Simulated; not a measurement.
# O2NaCr, a composed functional: a self-consistent calculation at fixed positions

Program: an electronic-structure code (development build), plane waves with its own PAW datasets. The cell is a known structure type with other elements put in, at an estimated volume. It was generated, and needn't be a real material.

## Input

Lengths are in Å, energies in eV and positions fractional. Keys for the starting density, mixing and convergence are left out.

```yaml
crystal:
  lattice:
    - [0.0, 2.846829, 0.0]
    - [2.802037, -1.423415, 0.0]
    - [-0.567126, 1.423415, -5.290763]
  atoms:
    - { symbol: O, position: [0.278, 0.761, 0.205] }
    - { symbol: O, position: [0.722, 0.239, 0.795] }
    - { symbol: Na, position: [0.5, 0.5, 0.5] }
    - { symbol: Cr, position: [0.0, 0.0, 0.0], spin: 3.0 }
kpoints:
  mp_grid: { grid: [4, 4, 2], shift: [0, 0, 0] }
magnetization:
  spin_polarized: true
scf:
  occupations: { method: cold, width: 0.0696 }
hamiltonian:
  pseudopotentials: { kind: paw }
  xc:
    exchange: pbe
    correlation: pbe
    exx: { coeff: 0.191, omega: 0.269 }
basis:
  ecutwfc: 420
```

## Result

The hybrid ran on the mesh above. Its free energy and density were then corrected to a 7×6×4 mesh, by adding the change that a PBE run showed between the two meshes.

- Free energy: -6000.8030 eV per cell, -1500.2007 eV per atom (its zero depends on the PAW datasets)
- Valence electrons: 35
- k-points at the start of the run: 20
- Spin: collinear
- Total spin moment of the cell: about 3.0 μB

Electrons near each atom are the smooth valence density's integral over a sphere (radii in Å: O 0.95, Na 1.40, Cr 1.40). The spheres may overlap, only waves up to 11 Å⁻¹ are summed, and the values aren't ionic charges. The spin moments are the program's own, from other spheres that don't overlap.

| Atom | Electrons | Spin moment, μB |
|---|---|---|
| O 1 | 5.76 | 0.01 |
| O 2 | 5.76 | 0.01 |
| Na 3 | 8.57 | 0.00 |
| Cr 4 | 13.91 | 2.44 |

Long-wave Fourier components of the smooth valence density, as its integral over the cell times exp(-iG·r), in electrons:

| h k l | d, Å | Re | Im |
|---|---|---|---|
| 0 0 1 | 5.291 | 7.08 | 0.00 |
| 0 1 0 | 2.786 | 2.97 | 0.00 |
| 0 0 2 | 2.645 | 7.80 | 0.00 |
| 0 1 -1 | 2.581 | 6.96 | 0.00 |
| 1 0 0 | 2.493 | 0.59 | 0.00 |
| 1 -1 1 | 2.493 | 0.59 | 0.00 |
| 1 0 1 | 2.439 | 6.39 | 0.00 |
| 1 -1 0 | 2.439 | 6.39 | 0.00 |
| 0 1 1 | 2.364 | 21.1 | 0.00 |
| 1 0 -1 | 2.108 | 18.4 | 0.00 |
| 1 -1 2 | 2.108 | 18.4 | 0.00 |
| 0 1 -2 | 2.029 | -2.31 | 0.00 |
| 1 0 2 | 2.013 | -0.97 | 0.00 |
| 1 -1 -1 | 2.013 | -0.97 | 0.00 |

This state isn't known to be the ground state.
